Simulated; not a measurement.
# F2Cu2I2, revPBE0: a self-consistent calculation at fixed positions

Program: an electronic-structure code (development build), plane waves with its own PAW datasets. The cell is a known structure type with other elements put in, at an estimated volume. It was generated, and needn't be a real material.

## Input

Lengths are in Å, energies in eV and positions fractional. Keys for the starting density, mixing and convergence are left out.

```yaml
crystal:
  lattice:
    - [3.95618378, 0.0, 0.0]
    - [0.0, 3.52854197, 0.0]
    - [0.0, 0.0, 8.98950053]
  atoms:
    - { symbol: F, position: [0.0, 0.0, 0.97] }
    - { symbol: F, position: [0.5, 0.5, 0.03] }
    - { symbol: Cu, position: [0.0, 0.5, 0.08], spin: 1.0 }
    - { symbol: Cu, position: [0.5, 0.0, 0.92], spin: 1.0 }
    - { symbol: I, position: [0.0, 0.0, 0.315] }
    - { symbol: I, position: [0.5, 0.5, 0.685] }
kpoints:
  mp_grid: { grid: [5, 5, 2], shift: [0, 0, 0] }
magnetization:
  spin_polarized: true
scf:
  occupations: { method: fermi_dirac, width: 0.1433 }
hamiltonian:
  pseudopotentials: { kind: paw }
  xc: revpbe0
basis:
  ecutwfc: 420
```

## Result

- Free energy: -29914.2451 eV per cell, -4985.7075 eV per atom (its zero depends on the PAW datasets)
- Energy extrapolated to zero smearing: -29914.2318 eV per cell
- Valence electrons: 86
- k-points at the start of the run: 18
- Spin: collinear
- Total spin moment of the cell: about 1.9 μB

Electrons near each atom are the smooth valence density's integral over a sphere (radii in Å: F 0.96, Cu 1.40, I 1.40). The spheres may overlap, only waves up to 11 Å⁻¹ are summed, and the values aren't ionic charges. The spin moments are the program's own, from other spheres that don't overlap.

| Atom | Electrons | Spin moment, μB |
|---|---|---|
| F 1 | 6.81 | 0.03 |
| F 2 | 6.81 | 0.03 |
| Cu 3 | 18.56 | 0.53 |
| Cu 4 | 18.56 | 0.53 |
| I 5 | 15.06 | 0.29 |
| I 6 | 15.06 | 0.29 |

Long-wave Fourier components of the smooth valence density, as its integral over the cell times exp(-iG·r), in electrons:

| h k l | d, Å | Re | Im |
|---|---|---|---|
| 0 0 1 | 8.989 | 32.7 | 0.00 |
| 0 0 2 | 4.495 | 11.1 | 0.00 |
| 1 0 1 | 3.621 | 0.00 | -34.1 |
| 1 0 -1 | 3.621 | 0.00 | 34.1 |
| 0 1 1 | 3.285 | 0.00 | -3.37 |
| 0 1 -1 | 3.285 | 0.00 | 3.37 |
| 0 0 3 | 2.997 | 29.9 | 0.00 |
| 1 0 2 | 2.970 | 0.00 | -5.98 |
| 1 0 -2 | 2.970 | 0.00 | 5.98 |
| 0 1 2 | 2.776 | 0.00 | 41.4 |
| 0 1 -2 | 2.776 | 0.00 | -41.4 |
| 1 1 0 | 2.633 | 0.76 | 0.00 |
| 1 -1 0 | 2.633 | 0.76 | 0.00 |
| 1 1 1 | 2.527 | -20.4 | 0.00 |

This state isn't known to be the ground state.
